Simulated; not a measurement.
# Li3LaSb2, PBE: a self-consistent calculation at fixed positions

Program: an electronic-structure code (development build), plane waves with its own PAW datasets. The cell is a known structure type with other elements put in, then strained and with its atoms displaced. It was generated, and needn't be a real material.

## Input

Lengths are in Å, energies in eV and positions fractional. Keys for the starting density, mixing and convergence are left out.

```yaml
crystal:
  lattice:
    - [4.718453, -0.00538, 0.012821]
    - [-2.363886, 4.023494, 0.034954]
    - [0.020572, 0.076641, 7.453609]
  atoms:
    - { symbol: Li, position: [0.332832, 0.699539, 0.632441] }
    - { symbol: Li, position: [0.646683, 0.31274, 0.358496] }
    - { symbol: Li, position: [0.99236, 0.98354, 0.503612] }
    - { symbol: La, position: [0.042561, 0.031705, 0.020788] }
    - { symbol: Sb, position: [0.293611, 0.607153, 0.257186] }
    - { symbol: Sb, position: [0.645251, 0.29868, 0.728418] }
kpoints:
  mp_grid: { grid: [5, 5, 3], shift: [0.0, 0.5, 0.5] }
magnetization:
  spin_polarized: false
scf:
  occupations: { method: fermi_dirac, width: 0.0556 }
  lower_state_search: "off"
hamiltonian:
  pseudopotentials: { kind: paw }
  xc: pbe
basis:
  ecutwfc: 420
```

## Result

- Free energy: -19837.9854 eV per cell, -3306.3309 eV per atom (its zero depends on the PAW datasets)
- Energy extrapolated to zero smearing: -19837.9853 eV per cell
- Valence electrons: 50
- k-points at the start of the run: 38
- Spin: not polarised

Electrons near each atom are the smooth valence density's integral over a sphere (radii in Å: Li 1.40, La 1.40, Sb 1.40). The spheres may overlap, only waves up to 11 Å⁻¹ are summed, and the values aren't ionic charges.

| Atom | Electrons |
|---|---|
| Li 1 | 2.80 |
| Li 2 | 2.79 |
| Li 3 | 2.53 |
| La 4 | 8.17 |
| Sb 5 | 13.28 |
| Sb 6 | 13.21 |

Long-wave Fourier components of the smooth valence density, as its integral over the cell times exp(-iG·r), in electrons:

| h k l | d, Å | Re | Im |
|---|---|---|---|
| 0 0 1 | 7.452 | 0.35 | -1.28 |
| 1 -1 0 | 4.074 | -5.07 | 0.31 |
| 1 0 0 | 4.065 | -4.26 | -3.57 |
| 0 1 0 | 4.020 | -5.50 | -4.57 |
| 0 0 2 | 3.726 | -13.9 | -3.42 |
| 1 0 1 | 3.592 | -10.1 | -5.82 |
| 1 -1 -1 | 3.583 | -9.58 | 3.23 |
| 0 1 1 | 3.569 | 17.6 | 4.19 |
| 1 -1 1 | 3.566 | 20.8 | -2.06 |
| 1 0 -1 | 3.546 | 20.7 | 1.89 |
| 0 1 -1 | 3.508 | -8.21 | -4.73 |
| 1 0 2 | 2.768 | 11.6 | 0.70 |
| 0 1 2 | 2.761 | 14.5 | 1.21 |
| 1 -1 -2 | 2.757 | 12.7 | -1.50 |

This state isn't known to be the ground state.
